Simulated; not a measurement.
# YH2, a composed functional: a self-consistent calculation at fixed positions

Program: an electronic-structure code (development build), plane waves with its own PAW datasets. The cell is a known structure type with other elements put in, then strained and with its atoms displaced. It was generated, and needn't be a real material.

## Input

Lengths are in Å, energies in eV and positions fractional. Keys for the starting density, mixing and convergence are left out.

```yaml
crystal:
  lattice:
    - [-0.011023, 2.645327, 2.718502]
    - [2.710717, -0.050052, 2.75753]
    - [2.618226, 2.591865, 0.042439]
  atoms:
    - { symbol: "Y", position: [0.974317, 0.998929, 0.019607] }
    - { symbol: H, position: [0.241989, 0.238681, 0.243521] }
    - { symbol: H, position: [0.756199, 0.742082, 0.742078] }
kpoints:
  mp_grid: { grid: [6, 6, 6], shift: [0.5, 0.5, 0.0] }
magnetization:
  spin_polarized: false
scf:
  occupations: { method: fermi_dirac }
  lower_state_search: "off"
hamiltonian:
  pseudopotentials: { kind: paw }
  xc: { exchange: pbe, correlation: pbe }
basis:
  ecutwfc: 420
```

## Result

- Free energy: -3882.4477 eV per cell, -1294.1492 eV per atom (its zero depends on the PAW datasets)
- Energy extrapolated to zero smearing: -3882.4325 eV per cell
- Valence electrons: 13
- k-points at the start of the run: 108
- Spin: not polarised

Electrons near each atom are the smooth valence density's integral over a sphere (radii in Å: Y 1.40, H 0.66). The spheres may overlap, only waves up to 11 Å⁻¹ are summed, and the values aren't ionic charges.

| Atom | Electrons |
|---|---|
| Y 1 | 8.82 |
| H 2 | 0.67 |
| H 3 | 0.67 |

Long-wave Fourier components of the smooth valence density, as the integral over the cell of the density times exp(-iG·r), in electrons:

| h k l | d, Å | Re | Im |
|---|---|---|---|
| 0 1 0 | 3.160 | 5.52 | 0.04 |
| 1 0 0 | 3.101 | 5.38 | 0.86 |
| 1 1 1 | 3.081 | 5.26 | 0.23 |
| 0 0 1 | 3.017 | 5.15 | -0.64 |
| 1 1 0 | 2.716 | 3.23 | 0.69 |
| 0 1 1 | 2.667 | 3.19 | -0.69 |
| 1 0 1 | 2.642 | 3.16 | 0.10 |
| 1 2 1 | 1.933 | 3.57 | 0.29 |
| 1 -1 0 | 1.915 | 3.49 | 0.35 |
| 2 1 1 | 1.896 | 3.37 | 0.62 |
| 0 1 -1 | 1.892 | 3.40 | 0.34 |
| 1 0 -1 | 1.875 | 3.25 | 0.66 |
| 1 1 2 | 1.842 | 3.20 | -0.05 |
| 1 2 0 | 1.650 | 1.69 | 0.30 |

This state isn't known to be the ground state.
